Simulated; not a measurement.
# Cs2Cl6Re, a composed functional: a self-consistent calculation at fixed positions

Program: an electronic-structure code (development build), plane waves with its own PAW datasets. The cell is a slab in vacuum. It was generated, and needn't be a real material.

## Input

Lengths are in Å, energies in eV and positions fractional. Keys for the starting density, mixing and convergence are left out.

```yaml
crystal:
  lattice:
    - [7.265964, 0.0, 0.0]
    - [3.804224, -6.142613, 0.0]
    - [0.0, 0.0, 19.99919181]
  atoms:
    - { symbol: Cs, position: [0.447746, 0.518214, 0.57498283] }
    - { symbol: Cs, position: [0.827241, 0.810503, 0.42501718] }
    - { symbol: Cl, position: [0.954691, 0.496974, 0.56987652] }
    - { symbol: Cl, position: [0.314588, 0.328948, 0.43540486] }
    - { symbol: Cl, position: [0.296415, 0.876596, 0.42892758] }
    - { symbol: Cl, position: [0.987499, 0.026141, 0.56955826] }
    - { symbol: Cl, position: [0.455947, 0.997549, 0.57290039] }
    - { symbol: Cl, position: [0.848094, 0.333593, 0.4370214] }
    - { symbol: Re, position: [0.137729, 0.171356, 0.50154792] }
kpoints:
  mp_grid: { grid: [3, 3, 1], shift: [0.5, 0.5, 0.0] }
magnetization:
  spin_polarized: false
scf:
  occupations: { method: cold, width: 0.0141 }
  lower_state_search: "off"
hamiltonian:
  pseudopotentials: { kind: paw }
  xc: { exchange: rpw86, correlation: none }
efield:
  axis: 3
  dipole_correction: true
  amplitude: 0.07
basis:
  ecutwfc: 420
```

## Result

- Free energy: -28579.4813 eV per cell, -3175.4979 eV per atom (its zero depends on the PAW datasets)
- Energy extrapolated to zero smearing: -28579.4813 eV per cell
- Valence electrons: 75
- k-points at the start of the run: 5
- Spin: not polarised

Electrons near each atom are the smooth valence density's integral over a sphere (radii in Å: Cs 1.40, Cl 1.28, Re 1.40). The spheres may overlap, only waves up to 11 Å⁻¹ are summed, and the values aren't ionic charges.

| Atom | Electrons |
|---|---|
| Cs 1 | 6.64 |
| Cs 2 | 6.64 |
| Cl 3 | 6.22 |
| Cl 4 | 6.21 |
| Cl 5 | 6.26 |
| Cl 6 | 6.27 |
| Cl 7 | 6.21 |
| Cl 8 | 6.34 |
| Re 9 | 13.62 |

Long-wave Fourier components of the smooth valence density, as its integral over the cell times exp(-iG·r), in electrons:

| h k l | d, Å | Re | Im |
|---|---|---|---|
| 0 0 1 | 19.999 | -67.9 | 0.68 |
| 0 0 2 | 10.000 | 49.2 | -1.02 |
| 0 0 3 | 6.666 | -25.1 | 0.84 |
| 1 1 0 | 6.330 | -6.45 | -15.5 |
| 1 0 0 | 6.177 | 10.3 | -11.8 |
| 0 1 0 | 6.143 | 6.21 | -11.5 |
| 1 1 1 | 6.035 | 7.13 | 16.5 |
| 1 1 -1 | 6.035 | 5.20 | 13.4 |
| 1 0 1 | 5.902 | -9.48 | 10.2 |
| 1 0 -1 | 5.902 | -10.7 | 12.7 |
| 0 1 1 | 5.872 | -5.40 | 10.7 |
| 0 1 -1 | 5.872 | -6.62 | 12.4 |
| 1 1 2 | 5.348 | -6.95 | -16.1 |
| 1 1 -2 | 5.348 | -3.83 | -11.2 |

This state isn't known to be the ground state.
